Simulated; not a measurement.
# SiCs2F6, r2SCAN: a self-consistent calculation at fixed positions

Program: an electronic-structure code (development build), plane waves with its own PAW datasets. The cell is a known structure type with other elements put in, then strained and with its atoms displaced. It was generated, and needn't be a real material.

## Input

Lengths are in Å, energies in eV and positions fractional. Keys for the starting density, mixing and convergence are left out.

```yaml
crystal:
  lattice:
    - [6.212574, -0.042157, 0.001386]
    - [-3.142796, 5.37377, -0.025243]
    - [0.001116, -0.022832, 4.967118]
  atoms:
    - { symbol: Si, position: [0.996633, 0.994176, 0.007116] }
    - { symbol: Cs, position: [0.662264, 0.317477, 0.296496] }
    - { symbol: Cs, position: [0.327373, 0.69565, 0.685505] }
    - { symbol: F, position: [0.155887, 0.87042, 0.201961] }
    - { symbol: F, position: [0.137926, 0.276454, 0.203672] }
    - { symbol: F, position: [0.703554, 0.84996, 0.19722] }
    - { symbol: F, position: [0.858944, 0.137861, 0.781638] }
    - { symbol: F, position: [0.293077, 0.157252, 0.773624] }
    - { symbol: F, position: [0.854635, 0.727243, 0.799118] }
kpoints:
  mp_grid: { grid: [4, 4, 4], shift: [0.0, 0.5, 0.5] }
magnetization:
  spin_polarized: false
scf:
  occupations: { method: fermi_dirac }
  lower_state_search: "off"
hamiltonian:
  pseudopotentials: { kind: paw }
  xc: r2scan
basis:
  ecutwfc: 500
```

## Result

- Free energy: -16881.3336 eV per cell, -1875.7037 eV per atom (its zero depends on the PAW datasets)
- Energy extrapolated to zero smearing: -16881.3336 eV per cell
- Valence electrons: 64
- k-points at the start of the run: 32
- Spin: not polarised

Electrons near each atom are the smooth valence density's integral over a sphere (radii in Å: Si 1.40, Cs 1.40, F 0.96). The spheres may overlap, only waves up to 11 Å⁻¹ are summed, and the values aren't ionic charges.

| Atom | Electrons |
|---|---|
| Si 1 | 5.09 |
| Cs 2 | 6.69 |
| Cs 3 | 6.69 |
| F 4 | 6.75 |
| F 5 | 6.75 |
| F 6 | 6.75 |
| F 7 | 6.73 |
| F 8 | 6.71 |
| F 9 | 6.77 |

Long-wave Fourier components of the smooth valence density, as the integral over the cell of the density times exp(-iG·r), in electrons:

| h k l | d, Å | Re | Im |
|---|---|---|---|
| 1 -1 0 | 5.405 | 9.25 | 0.07 |
| 0 1 0 | 5.352 | 12.0 | -0.18 |
| 1 0 0 | 5.341 | 8.68 | -0.37 |
| 0 0 1 | 4.967 | 8.25 | 0.18 |
| 1 -1 1 | 3.666 | 6.52 | 0.62 |
| 0 1 -1 | 3.658 | 5.70 | 0.64 |
| 1 -1 -1 | 3.648 | 6.55 | -0.46 |
| 1 0 -1 | 3.645 | 6.01 | 0.47 |
| 1 0 1 | 3.630 | 5.46 | 1.64 |
| 0 1 1 | 3.624 | 4.99 | 1.21 |
| 1 -2 0 | 3.112 | -0.94 | 0.81 |
| 2 -1 0 | 3.106 | -2.21 | 1.57 |
| 1 1 0 | 3.076 | -2.14 | -0.79 |
| 2 -2 0 | 2.703 | -13.2 | 0.01 |

This state isn't known to be the ground state.
